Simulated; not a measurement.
# RuNaO2, PBE with spin-orbit coupling: a self-consistent calculation at fixed positions

Program: an electronic-structure code (development build), plane waves with its own PAW datasets. The cell is strained, with displaced atoms. It was generated, and needn't be a real material.

## Input

Lengths are in Å, energies in eV and positions fractional. Keys for the starting density, mixing and convergence are left out.

```yaml
crystal:
  lattice:
    - [1.551995, 2.70206, 0.055781]
    - [-1.508368, 2.676871, 0.062059]
    - [-0.025979, -1.669056, 5.652055]
  atoms:
    - { symbol: Ru, position: [0.503088, 0.480759, 0.510345], spin: 2, spin_axis: [-0.00441, -0.28321, 0.95905] }
    - { symbol: Na, position: [0.974052, 0.988471, 0.993867] }
    - { symbol: O, position: [0.271387, 0.245746, 0.711079] }
    - { symbol: O, position: [0.766389, 0.755667, 0.279384] }
kpoints:
  mp_grid: { grid: [7, 7, 3], shift: [0.0, 0.5, 0.0] }
magnetization:
  noncollinear: true
  spin_orbit: true
scf:
  occupations: { method: gaussian, width: 0.0812 }
hamiltonian:
  pseudopotentials: { kind: paw_fr }
  xc: pbe
basis:
  ecutwfc: 420
```

## Result

- Free energy: -8500.4867 eV per cell, -2125.1217 eV per atom (its zero depends on the PAW datasets)
- Energy extrapolated to zero smearing: -8500.4823 eV per cell
- Valence electrons: 37
- k-points at the start of the run: 147
- Spin: spinor wavefunctions
- Total spin moment of the cell: about (0.8, -0.1, 0.6) μB

Electrons near each atom are the smooth valence density's integral over a sphere (radii in Å: Ru 1.40, Na 1.40, O 0.95). The spheres may overlap, only waves up to 11 Å⁻¹ are summed, and the values aren't ionic charges. The spin moments are the program's own, under a smooth weight round each atom that overlaps its neighbours', so an atom can show some of a neighbour's spin and they needn't add up to the total.

| Atom | Electrons | Spin moment (x, y, z), μB |
|---|---|---|
| Ru 1 | 15.15 | 0.61, -0.06, 0.44 |
| Na 2 | 8.45 | 0.00, 0.00, 0.00 |
| O 3 | 5.67 | 0.11, -0.01, 0.08 |
| O 4 | 5.59 | 0.08, -0.01, 0.06 |

Long-wave Fourier components of the smooth valence density, as the integral over the cell of the density times exp(-iG·r), in electrons:

| h k l | d, Å | Re | Im |
|---|---|---|---|
| 0 0 1 | 5.687 | -7.92 | 1.09 |
| 0 0 2 | 2.844 | 7.63 | -1.16 |
| 1 0 0 | 2.653 | -2.38 | 1.22 |
| 1 1 -1 | 2.637 | -0.58 | -0.39 |
| 0 1 0 | 2.620 | -1.80 | -0.55 |
| 1 1 0 | 2.596 | 6.41 | 3.31 |
| 1 0 -1 | 2.542 | 6.68 | 2.29 |
| 0 1 -1 | 2.505 | 6.35 | 1.96 |
| 1 0 1 | 2.287 | 19.7 | -0.05 |
| 0 1 1 | 2.271 | 19.6 | 1.20 |
| 1 1 -2 | 2.230 | 18.5 | 1.35 |
| 1 1 1 | 2.158 | 0.26 | 1.13 |
| 1 0 -2 | 2.089 | 1.88 | -0.69 |
| 0 1 -2 | 2.063 | 1.87 | -1.70 |

This state isn't known to be the ground state.
